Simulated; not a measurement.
# Zr2P2, PBE: a self-consistent calculation at fixed positions

Program: an electronic-structure code (development build), plane waves with its own PAW datasets. The cell is disordered. It was generated, and needn't be a real material.

## Input

Lengths are in Å, energies in eV and positions fractional. Keys for the starting density, mixing and convergence are left out.

```yaml
crystal:
  lattice:
    - [3.944158, 0.903546, -0.230006]
    - [-0.145638, 4.104024, 0.160401]
    - [-0.758986, -0.904849, 4.867372]
  atoms:
    - { symbol: Zr, position: [0.241242, 0.635992, 0.911329] }
    - { symbol: Zr, position: [0.741347, 0.320784, 0.413723] }
    - { symbol: P, position: [0.696279, 0.096596, 0.879124] }
    - { symbol: P, position: [0.325725, 0.898087, 0.444189] }
kpoints:
  mp_grid: { grid: [5, 5, 4], shift: [0.0, 0.0, 0.5] }
magnetization:
  spin_polarized: false
scf:
  occupations: { method: fermi_dirac }
  lower_state_search: "off"
hamiltonian:
  pseudopotentials: { kind: paw }
  xc: pbe
basis:
  ecutwfc: 420
```

## Result

- Free energy: -9881.8008 eV per cell, -2470.4502 eV per atom (its zero depends on the PAW datasets)
- Energy extrapolated to zero smearing: -9881.7491 eV per cell
- Valence electrons: 34
- k-points at the start of the run: 50
- Spin: not polarised

Electrons near each atom are the smooth valence density's integral over a sphere (radii in Å: Zr 1.40, P 1.39). The spheres may overlap, only waves up to 11 Å⁻¹ are summed, and the values aren't ionic charges.

| Atom | Electrons |
|---|---|
| Zr 1 | 10.06 |
| Zr 2 | 10.12 |
| P 3 | 4.74 |
| P 4 | 4.72 |

Long-wave Fourier components of the smooth valence density, as its integral over the cell times exp(-iG·r), in electrons:

| h k l | d, Å | Re | Im |
|---|---|---|---|
| 0 0 1 | 4.836 | -0.81 | 1.28 |
| 0 1 0 | 4.019 | -3.82 | -1.10 |
| 1 0 0 | 3.882 | -2.23 | 0.17 |
| 1 0 -1 | 3.423 | -3.81 | -8.33 |
| 0 1 -1 | 3.249 | 2.76 | 7.28 |
| 1 1 0 | 3.044 | 10.9 | 1.90 |
| 0 1 1 | 2.954 | -5.32 | 6.25 |
| 1 1 -1 | 2.924 | 3.97 | 8.37 |
| 1 0 1 | 2.743 | 4.80 | -6.43 |
| 1 -1 0 | 2.594 | -10.1 | 0.81 |
| 0 0 2 | 2.418 | 4.74 | 9.33 |
| 1 -1 -1 | 2.373 | 3.50 | 4.70 |
| 1 1 1 | 2.329 | -3.92 | 4.90 |
| 1 0 -2 | 2.295 | -0.09 | 0.15 |

This state isn't known to be the ground state.
